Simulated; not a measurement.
# Tb4Lu2, a composed functional: a self-consistent calculation at fixed positions

Program: an electronic-structure code (development build), plane waves with its own PAW datasets. The cell is a known structure type with other elements put in, at an estimated volume. It was generated, and needn't be a real material.

## Input

Lengths are in Å, energies in eV and positions fractional. Keys for the starting density, mixing and convergence are left out.

```yaml
crystal:
  lattice:
    - [-2.538292, 3.978928, 4.349966]
    - [5.076583, 0.0, 0.0]
    - [2.538292, 3.978928, -4.349966]
  atoms:
    - { symbol: Tb, position: [0.205, 0.167, 0.871] }
    - { symbol: Tb, position: [0.629, 0.167, 0.295] }
    - { symbol: Tb, position: [0.795, 0.833, 0.129] }
    - { symbol: Tb, position: [0.371, 0.833, 0.705] }
    - { symbol: Lu, position: [0.81, 0.56, 0.69] }
    - { symbol: Lu, position: [0.19, 0.44, 0.31] }
kpoints:
  mp_grid: { grid: [3, 4, 3], shift: [0.0, 0.0, 0.0] }
magnetization:
  spin_polarized: false
scf:
  occupations: { method: gaussian, width: 0.073 }
  lower_state_search: "off"
hamiltonian:
  pseudopotentials: { kind: paw }
  xc: { exchange: { rpw86: 0.87, b88: 0.13 }, correlation: pbesol }
basis:
  ecutwfc: 420
```

## Result

- Free energy: -69667.8998 eV per cell, -11611.3166 eV per atom (its zero depends on the PAW datasets)
- Energy extrapolated to zero smearing: -69667.8332 eV per cell
- Valence electrons: 126
- k-points at the start of the run: 14
- Spin: not polarised

Electrons near each atom are the smooth valence density's integral over a sphere (radii in Å: Tb 1.40, Lu 1.40). The spheres may overlap, only waves up to 11 Å⁻¹ are summed, and the values aren't ionic charges.

| Atom | Electrons |
|---|---|
| Tb 1 | 17.07 |
| Tb 2 | 17.07 |
| Tb 3 | 17.07 |
| Tb 4 | 17.07 |
| Lu 5 | 22.81 |
| Lu 6 | 22.81 |

Long-wave Fourier components of the smooth valence density, as its integral over the cell times exp(-iG·r), in electrons:

| h k l | d, Å | Re | Im |
|---|---|---|---|
| 0 0 1 | 5.872 | -2.97 | 0.00 |
| 1 0 0 | 5.872 | 2.97 | 0.00 |
| 1 -1 -1 | 4.385 | -8.81 | 0.00 |
| 0 1 0 | 4.385 | -8.80 | 0.00 |
| 1 0 -1 | 4.350 | 0.29 | 0.00 |
| 1 0 1 | 3.979 | 10.2 | 0.00 |
| 0 1 -1 | 3.051 | 33.2 | 0.00 |
| 1 1 0 | 3.051 | -33.2 | 0.00 |
| 1 -1 -2 | 3.051 | 33.2 | 0.00 |
| 2 -1 -1 | 3.051 | -33.2 | 0.00 |
| 0 1 2 | 2.947 | 51.7 | 0.00 |
| 1 1 1 | 2.947 | 51.7 | 0.00 |
| 1 -1 1 | 2.947 | 51.7 | 0.00 |
| 2 -1 0 | 2.947 | 51.7 | 0.00 |

A later search on this cell and these settings reached a state 2.3 meV per atom lower, so the state above isn't the ground state.
